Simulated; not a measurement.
# AuNiAs2, a composed functional: a self-consistent calculation at fixed positions

Program: an electronic-structure code (development build), plane waves with its own PAW datasets. The cell is a known structure type with other elements put in, at an estimated volume. It was generated, and needn't be a real material.

## Input

Lengths are in Å, energies in eV and positions fractional. Keys for the starting density, mixing and convergence are left out.

```yaml
crystal:
  lattice:
    - [3.930358, 0.0, 0.0]
    - [-1.965179, 3.403791, 0.0]
    - [0.0, 0.0, 4.98518]
  atoms:
    - { symbol: Au, position: [0.0, 0.0, 0.0] }
    - { symbol: Ni, position: [0.0, 0.0, 0.5] }
    - { symbol: As, position: [0.33333, 0.66667, 0.2703] }
    - { symbol: As, position: [0.66667, 0.33333, 0.7297] }
kpoints:
  mp_grid: { grid: [3, 3, 2], shift: [0, 0, 0] }
magnetization:
  spin_polarized: false
scf:
  occupations: { method: fermi_dirac }
hamiltonian:
  pseudopotentials: { kind: paw }
  xc: { exchange: pbe, correlation: pbe, exx: { coeff: 0.086 } }
basis:
  ecutwfc: 420
```

## Result

The hybrid ran on the mesh above. Its free energy and density were then corrected to a 5×5×4 mesh, by adding the change that a PBE run showed between the two meshes.

- Free energy: -28701.2457 eV per cell, -7175.3114 eV per atom (its zero depends on the PAW datasets)
- Valence electrons: 67
- k-points at the start of the run: 6
- Spin: not polarised

Electrons near each atom are the smooth valence density's integral over a sphere (radii in Å: Au 1.40, Ni 1.38, As 1.40). The spheres may overlap, only waves up to 11 Å⁻¹ are summed, and the values aren't ionic charges.

| Atom | Electrons |
|---|---|
| Au 1 | 18.13 |
| Ni 2 | 17.91 |
| As 3 | 14.07 |
| As 4 | 14.07 |

Long-wave Fourier components of the smooth valence density, as its integral over the cell times exp(-iG·r), in electrons:

| h k l | d, Å | Re | Im |
|---|---|---|---|
| 0 0 1 | 4.985 | -3.64 | 0.00 |
| 0 1 0 | 3.404 | 16.5 | 0.00 |
| 1 0 0 | 3.404 | 16.5 | 0.00 |
| 1 -1 0 | 3.404 | 16.5 | 0.00 |
| 0 1 1 | 2.811 | 15.4 | 0.00 |
| 0 1 -1 | 2.811 | -17.4 | 0.00 |
| 1 0 1 | 2.811 | -17.4 | 0.00 |
| 1 0 -1 | 2.811 | 15.4 | 0.00 |
| 1 -1 1 | 2.811 | 15.4 | 0.00 |
| 1 -1 -1 | 2.811 | -17.4 | 0.00 |
| 0 0 2 | 2.493 | 5.09 | 0.00 |
| 0 1 2 | 2.011 | 21.4 | 0.00 |
| 0 1 -2 | 2.011 | 27.7 | 0.00 |
| 1 0 2 | 2.011 | 27.7 | 0.00 |

This state isn't known to be the ground state.
